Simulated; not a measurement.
# O11Ba4Mo2Co2, r2SCAN: a self-consistent calculation at fixed positions

Program: an electronic-structure code (development build), plane waves with its own PAW datasets. The cell is a crystal's, with a point defect. It was generated, and needn't be a real material.

## Input

Lengths are in Å, energies in eV and positions fractional. Keys for the starting density, mixing and convergence are left out.

```yaml
crystal:
  lattice:
    - [-4.127468, 8.383186, 3.922661]
    - [4.198949, -0.069529, 4.1332]
    - [4.205766, 4.268914, -0.076345]
  atoms:
    - { symbol: O, position: [0.377866, 0.669994, 0.223019] }
    - { symbol: O, position: [0.875326, 0.163553, 0.23738] }
    - { symbol: O, position: [0.122043, 0.819513, 0.288976] }
    - { symbol: O, position: [0.148984, 0.88235, 0.717737] }
    - { symbol: O, position: [0.643891, 0.427756, 0.740253] }
    - { symbol: O, position: [0.364524, 0.634764, 0.692766] }
    - { symbol: O, position: [0.872698, 0.105132, 0.732431] }
    - { symbol: O, position: [0.132575, 0.387819, 0.700006] }
    - { symbol: O, position: [0.631278, 0.900314, 0.758861] }
    - { symbol: O, position: [0.367142, 0.098112, 0.317668] }
    - { symbol: O, position: [0.905499, 0.6324, 0.25478] }
    - { symbol: Ba, position: [0.120322, 0.389679, 0.243308] }
    - { symbol: Ba, position: [0.614757, 0.884354, 0.279291] }
    - { symbol: Ba, position: [0.390254, 0.183404, 0.717187] }
    - { symbol: Ba, position: [0.894832, 0.656318, 0.73387] }
    - { symbol: Mo, position: [0.264675, 0.795013, 0.45841], spin: 2.0 }
    - { symbol: Mo, position: [0.732905, 0.202111, 0.569534], spin: 2.0 }
    - { symbol: Co, position: [0.00293, 0.061606, 0.975272], spin: 3.0 }
    - { symbol: Co, position: [0.4882, 0.518145, 0.997144], spin: 3.0 }
kpoints:
  mp_grid: { grid: [2, 4, 4], shift: [0.0, 0.0, 0.0] }
magnetization:
  spin_polarized: true
scf:
  occupations: { method: fermi_dirac, width: 0.0209 }
hamiltonian:
  pseudopotentials: { kind: paw }
  xc: r2scan
total_charge: -2
basis:
  ecutwfc: 500
```

## Result

- Free energy: -50299.7189 eV per cell, -2647.3536 eV per atom (its zero depends on the PAW datasets)
- Energy extrapolated to zero smearing: -50299.7184 eV per cell
- Valence electrons: 170
- k-points at the start of the run: 20
- Spin: collinear
- Total spin moment of the cell: about 6.0 μB

Electrons near each atom are the smooth valence density's integral over a sphere (radii in Å: O 0.95, Ba 1.40, Mo 1.40, Co 1.39). The spheres may overlap, only waves up to 11 Å⁻¹ are summed, and the values aren't ionic charges. The spin moments are the program's own, from other spheres that don't overlap.

| Atom | Electrons | Spin moment, μB |
|---|---|---|
| O 1 | 5.73 | 0.04 |
| O 2 | 5.66 | 0.07 |
| O 3 | 5.70 | 0.01 |
| O 4 | 5.71 | 0.01 |
| O 5 | 5.66 | 0.06 |
| O 6 | 5.79 | 0.01 |
| O 7 | 5.76 | 0.13 |
| O 8 | 5.72 | 0.09 |
| O 9 | 5.94 | 0.01 |
| O 10 | 5.90 | 0.02 |
| O 11 | 5.61 | 0.09 |
| Ba 12 | 7.40 | 0.00 |
| Ba 13 | 7.42 | -0.01 |
| Ba 14 | 7.42 | -0.02 |
| Ba 15 | 7.42 | 0.00 |
| Mo 16 | 14.04 | -0.10 |
| Mo 17 | 13.62 | 0.51 |
| Co 18 | 16.40 | 2.41 |
| Co 19 | 16.36 | 1.90 |

Long-wave Fourier components of the smooth valence density, as its integral over the cell times exp(-iG·r), in electrons:

| h k l | d, Å | Re | Im |
|---|---|---|---|
| 1 0 0 | 9.464 | 2.74 | -7.27 |
| 1 0 1 | 5.172 | -9.18 | 1.06 |
| 0 1 1 | 5.049 | 4.00 | -5.41 |
| 0 1 0 | 5.049 | 7.00 | 3.40 |
| 0 0 1 | 4.903 | -1.14 | 9.51 |
| 1 -1 0 | 4.894 | 1.77 | 13.7 |
| 1 1 1 | 4.786 | 6.37 | 2.42 |
| 2 0 0 | 4.732 | 9.79 | 6.48 |
| 2 0 1 | 4.244 | 51.9 | -2.74 |
| 1 -1 -1 | 4.184 | 41.1 | 1.84 |
| 1 1 0 | 4.116 | 39.5 | -3.06 |
| 2 -1 0 | 3.875 | -8.01 | -0.79 |
| 1 0 -1 | 3.831 | 12.1 | 6.45 |
| 2 1 1 | 3.768 | 0.81 | -6.77 |

This state isn't known to be the ground state.
